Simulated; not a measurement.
# Br4Cd2, r2SCAN +U: a self-consistent calculation at fixed positions

Program: an electronic-structure code (development build), plane waves with its own PAW datasets. The cell matches entry 8104257 of the Crystallography Open Database, at 0.989 times its volume per atom.

## Input

Lengths are in Å, energies in eV and positions fractional. Keys for the starting density, mixing and convergence are left out.

```yaml
crystal:
  lattice:
    - [1.985149, 3.438378, 0.0]
    - [-1.985149, 3.438378, 0.0]
    - [0.0, 0.0, 12.514659]
  atoms:
    - { symbol: Br, position: [0.3333, 0.3334, 0.0] }
    - { symbol: Br, position: [0.6666, 0.6667, 0.5] }
    - { symbol: Cd, position: [0.3333, 0.3334, 0.375] }
    - { symbol: Cd, position: [0.6666, 0.6667, 0.875] }
    - { symbol: Br, position: [0.0, 0.0, 0.25] }
    - { symbol: Br, position: [0.0, 0.0, 0.75] }
kpoints:
  mp_grid: { grid: [5, 5, 2], shift: [0.0, 0.0, 0.5] }
magnetization:
  spin_polarized: false
scf:
  occupations: { method: gaussian, width: 0.0105 }
  lower_state_search: "off"
hamiltonian:
  pseudopotentials: { kind: paw }
  xc: r2scan
  hubbard:
    projectors: all-electron-ortho-atomic
    sites: [{ species: Br, l: p, u_eff: 3.79 }]
basis:
  ecutwfc: 500
```

## Result

- Free energy: -27711.5915 eV per cell, -4618.5986 eV per atom (its zero depends on the PAW datasets)
- Energy extrapolated to zero smearing: -27711.5915 eV per cell
- Valence electrons: 68
- k-points at the start of the run: 15
- Spin: not polarised

Electrons near each atom are the smooth valence density's integral over a sphere (radii in Å: Br 1.40, Cd 1.40). The spheres may overlap, only waves up to 11 Å⁻¹ are summed, and the values aren't ionic charges.

| Atom | Electrons |
|---|---|
| Br 1 | 6.16 |
| Br 2 | 6.16 |
| Cd 3 | 18.50 |
| Cd 4 | 18.50 |
| Br 5 | 6.16 |
| Br 6 | 6.16 |

Eigenvalues of the Hubbard occupation matrices (for one spin):

- Br 1 4p: 0.94 0.94 0.95
- Br 2 4p: 0.94 0.94 0.95
- Br 5 4p: 0.94 0.94 0.95
- Br 6 4p: 0.94 0.94 0.95

Long-wave Fourier components of the smooth valence density, as its integral over the cell times exp(-iG·r), in electrons:

| h k l | d, Å | Re | Im |
|---|---|---|---|
| 0 0 2 | 6.257 | 0.00 | 35.5 |
| 0 1 0 | 3.438 | -10.9 | 0.01 |
| 1 0 0 | 3.438 | -10.9 | -0.01 |
| 1 1 0 | 3.438 | -10.9 | 0.00 |
| 0 1 1 | 3.316 | -17.4 | 11.5 |
| 0 1 -1 | 3.316 | 17.4 | 11.5 |
| 1 0 1 | 3.316 | -17.4 | 11.5 |
| 1 0 -1 | 3.316 | 17.4 | 11.5 |
| 1 1 1 | 3.316 | 17.4 | -11.5 |
| 1 1 -1 | 3.316 | -17.4 | -11.5 |
| 0 0 4 | 3.129 | -15.2 | 0.00 |
| 0 1 2 | 3.013 | -8.76 | -13.4 |
| 0 1 -2 | 3.013 | -8.75 | 13.4 |
| 1 0 2 | 3.013 | -8.75 | -13.4 |

This state isn't known to be the ground state.
